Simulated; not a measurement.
# Cs2AuC2, a composed functional: a self-consistent calculation at fixed positions

Program: an electronic-structure code (development build), plane waves with its own PAW datasets. The cell is a known structure type with other elements put in, then strained and with its atoms displaced. It was generated, and needn't be a real material.

## Input

Lengths are in Å, energies in eV and positions fractional. Keys for the starting density, mixing and convergence are left out.

```yaml
crystal:
  lattice:
    - [2.796448, 4.857782, 0.000389]
    - [-2.802631, 4.861352, 0.004134]
    - [-0.003528, 0.00246, 5.276878]
  atoms:
    - { symbol: Cs, position: [0.32878, 0.336208, 0.274248] }
    - { symbol: Cs, position: [0.66747, 0.663054, 0.726301] }
    - { symbol: Au, position: [0.007118, 0.994305, 0.001067] }
    - { symbol: C, position: [0.999724, 0.998137, 0.380722] }
    - { symbol: C, position: [0.999678, 0.000232, 0.620322] }
kpoints:
  mp_grid: { grid: [4, 4, 4], shift: [0.0, 0.0, 0.5] }
magnetization:
  spin_polarized: false
scf:
  occupations: { method: fermi_dirac }
  lower_state_search: "off"
hamiltonian:
  pseudopotentials: { kind: paw }
  xc:
    exchange: { pbe: { weight: 1.0, kappa: 0.676, mu: 0.1546 } }
    correlation: pbe
basis:
  ecutwfc: 420
```

## Result

- Free energy: -24744.8574 eV per cell, -4948.9715 eV per atom (its zero depends on the PAW datasets)
- Energy extrapolated to zero smearing: -24744.8058 eV per cell
- Valence electrons: 45
- k-points at the start of the run: 32
- Spin: not polarised

Electrons near each atom are the smooth valence density's integral over a sphere (radii in Å: Cs 1.40, Au 1.40, C 1.06). The spheres may overlap, only waves up to 11 Å⁻¹ are summed, and the values aren't ionic charges.

| Atom | Electrons |
|---|---|
| Cs 1 | 6.70 |
| Cs 2 | 6.70 |
| Au 3 | 18.13 |
| C 4 | 4.28 |
| C 5 | 4.28 |

Long-wave Fourier components of the smooth valence density, as its integral over the cell times exp(-iG·r), in electrons:

| h k l | d, Å | Re | Im |
|---|---|---|---|
| 0 0 1 | 5.277 | 9.32 | -0.09 |
| 1 1 0 | 4.860 | 16.7 | -0.17 |
| 0 1 0 | 4.854 | 16.5 | 0.58 |
| 1 0 0 | 4.849 | 16.8 | -0.76 |
| 1 1 1 | 3.576 | 16.9 | -0.13 |
| 0 1 1 | 3.575 | 3.10 | 0.38 |
| 1 1 -1 | 3.573 | 2.93 | -0.17 |
| 1 0 -1 | 3.572 | 16.9 | -0.43 |
| 0 1 -1 | 3.570 | 16.8 | 0.57 |
| 1 0 1 | 3.569 | 2.87 | -0.75 |
| 1 2 0 | 2.806 | 20.2 | 0.43 |
| 2 1 0 | 2.803 | 20.1 | -0.42 |
| 1 -1 0 | 2.800 | 20.1 | -0.84 |
| 0 0 2 | 2.638 | 6.45 | -0.13 |

This state isn't known to be the ground state.
